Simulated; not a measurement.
# Ir, r2SCAN: a self-consistent calculation at fixed positions

Program: an electronic-structure code (development build), plane waves with its own PAW datasets. The system is an isolated atom, molecule or cluster in a periodic box.

## Input

Lengths are in Å, energies in eV and positions fractional. Keys for the starting density, mixing and convergence are left out.

```yaml
crystal:
  lattice:
    - [10.677489, 0.0, 0.0]
    - [0.0, 11.37424, 0.0]
    - [0.0, 0.0, 10.641877]
  atoms:
    - { symbol: Ir, position: [0.5, 0.5, 0.5], spin: 3.0 }
kpoints:
  mp_grid: { grid: [1, 1, 1], shift: [0.0, 0.0, 0.0] }
magnetization:
  spin_polarized: true
scf:
  occupations: { method: fermi_dirac }
hamiltonian:
  pseudopotentials: { kind: paw }
  xc: r2scan
basis:
  ecutwfc: 500
```

## Result

- Free energy: -11941.5975 eV per cell, -11941.5975 eV per atom (its zero depends on the PAW datasets)
- Energy extrapolated to zero smearing: -11941.5888 eV per cell
- Valence electrons: 17
- k-points at the start of the run: 1 (the crystal's symmetry wasn't imposed)
- Spin: collinear
- Total spin moment of the cell: about 3.0 μB

Electrons near each atom are the smooth valence density's integral over a sphere (radii in Å: Ir 1.40). The spheres may overlap, only waves up to 11 Å⁻¹ are summed, and the values aren't ionic charges. The spin moments are the program's own, from other spheres that don't overlap.

| Atom | Electrons | Spin moment, μB |
|---|---|---|
| Ir 1 | 15.27 | 3.00 |

Long-wave Fourier components of the smooth valence density, as its integral over the cell times exp(-iG·r), in electrons:

| h k l | d, Å | Re | Im |
|---|---|---|---|
| 0 1 0 | 11.374 | -16.2 | 0.00 |
| 1 0 0 | 10.678 | -16.2 | 0.00 |
| 0 0 1 | 10.642 | -16.2 | 0.00 |
| 1 1 0 | 7.785 | 15.5 | 0.00 |
| 1 -1 0 | 7.785 | 15.5 | 0.00 |
| 0 1 1 | 7.771 | 15.6 | 0.00 |
| 0 1 -1 | 7.771 | 15.4 | 0.00 |
| 1 0 1 | 7.537 | 15.4 | 0.00 |
| 1 0 -1 | 7.537 | 15.4 | 0.00 |
| 1 1 1 | 6.283 | -14.9 | 0.00 |
| 1 1 -1 | 6.283 | -14.7 | 0.00 |
| 1 -1 1 | 6.283 | -14.7 | 0.00 |
| 1 -1 -1 | 6.283 | -14.9 | 0.00 |
| 0 2 0 | 5.687 | 14.3 | 0.00 |

A later search on this cell and these settings reached a state 4.2 meV per atom lower, so the state above isn't the ground state.
